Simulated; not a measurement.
# Os4Th2, PBE +U: a self-consistent calculation at fixed positions

Program: an electronic-structure code (development build), plane waves with its own PAW datasets. The cell is disordered. It was generated, and needn't be a real material.

## Input

Lengths are in Å, energies in eV and positions fractional. Keys for the starting density, mixing and convergence are left out.

```yaml
crystal:
  lattice:
    - [4.382329, -0.069079, -0.203913]
    - [0.348678, 5.236134, -1.031328]
    - [-0.49216, -0.406236, 5.368757]
  atoms:
    - { symbol: Os, position: [0.611533, 0.976571, 0.989888] }
    - { symbol: Os, position: [0.097914, 0.688297, 0.070498] }
    - { symbol: Os, position: [0.601593, 0.453232, 0.010792] }
    - { symbol: Os, position: [0.101445, 0.20684, 0.005927] }
    - { symbol: Th, position: [0.403737, 0.477297, 0.495613] }
    - { symbol: Th, position: [0.805159, 0.958714, 0.506424] }
kpoints:
  mp_grid: { grid: [4, 4, 4], shift: [0.0, 0.5, 0.0] }
magnetization:
  spin_polarized: false
scf:
  occupations: { method: fermi_dirac }
  lower_state_search: "off"
hamiltonian:
  pseudopotentials: { kind: paw }
  xc: pbe
  hubbard:
    projectors: all-electron-ortho-atomic
    sites: [{ species: Os, l: d, u_eff: 3.17 }]
basis:
  ecutwfc: 420
```

## Result

- Free energy: -71989.6828 eV per cell, -11998.2805 eV per atom (its zero depends on the PAW datasets)
- Energy extrapolated to zero smearing: -71989.5822 eV per cell
- Valence electrons: 88
- k-points at the start of the run: 32
- Spin: not polarised

Electrons near each atom are the smooth valence density's integral over a sphere (radii in Å: Os 1.40, Th 1.40). The spheres may overlap, only waves up to 11 Å⁻¹ are summed, and the values aren't ionic charges.

| Atom | Electrons |
|---|---|
| Os 1 | 15.31 |
| Os 2 | 15.23 |
| Os 3 | 15.45 |
| Os 4 | 15.39 |
| Th 5 | 8.80 |
| Th 6 | 8.83 |

Eigenvalues of the Hubbard occupation matrices (for one spin):

- Os 1 5d: 0.64 0.66 0.67 0.73 0.79
- Os 2 5d: 0.65 0.66 0.69 0.74 0.75
- Os 3 5d: 0.66 0.67 0.68 0.70 0.79
- Os 4 5d: 0.63 0.66 0.69 0.71 0.80

Long-wave Fourier components of the smooth valence density, as its integral over the cell times exp(-iG·r), in electrons:

| h k l | d, Å | Re | Im |
|---|---|---|---|
| 0 0 1 | 5.163 | 35.2 | -6.11 |
| 0 1 0 | 5.147 | -1.19 | -1.42 |
| 1 0 0 | 4.346 | -2.67 | 3.39 |
| 0 1 -1 | 4.255 | -4.28 | -7.82 |
| 1 0 -1 | 3.550 | 5.48 | 3.19 |
| 1 1 0 | 3.358 | 3.50 | 10.3 |
| 1 -1 0 | 3.284 | 5.55 | 6.08 |
| 1 1 -1 | 3.244 | -7.51 | -4.08 |
| 0 1 1 | 3.240 | 2.91 | -0.10 |
| 1 0 1 | 3.138 | -1.04 | -3.83 |
| 1 -1 1 | 2.870 | -8.20 | -1.57 |
| 1 -1 -1 | 2.681 | -2.05 | -5.11 |
| 0 1 -2 | 2.602 | -4.13 | -7.40 |
| 0 2 -1 | 2.595 | -0.40 | -7.21 |

This state isn't known to be the ground state.
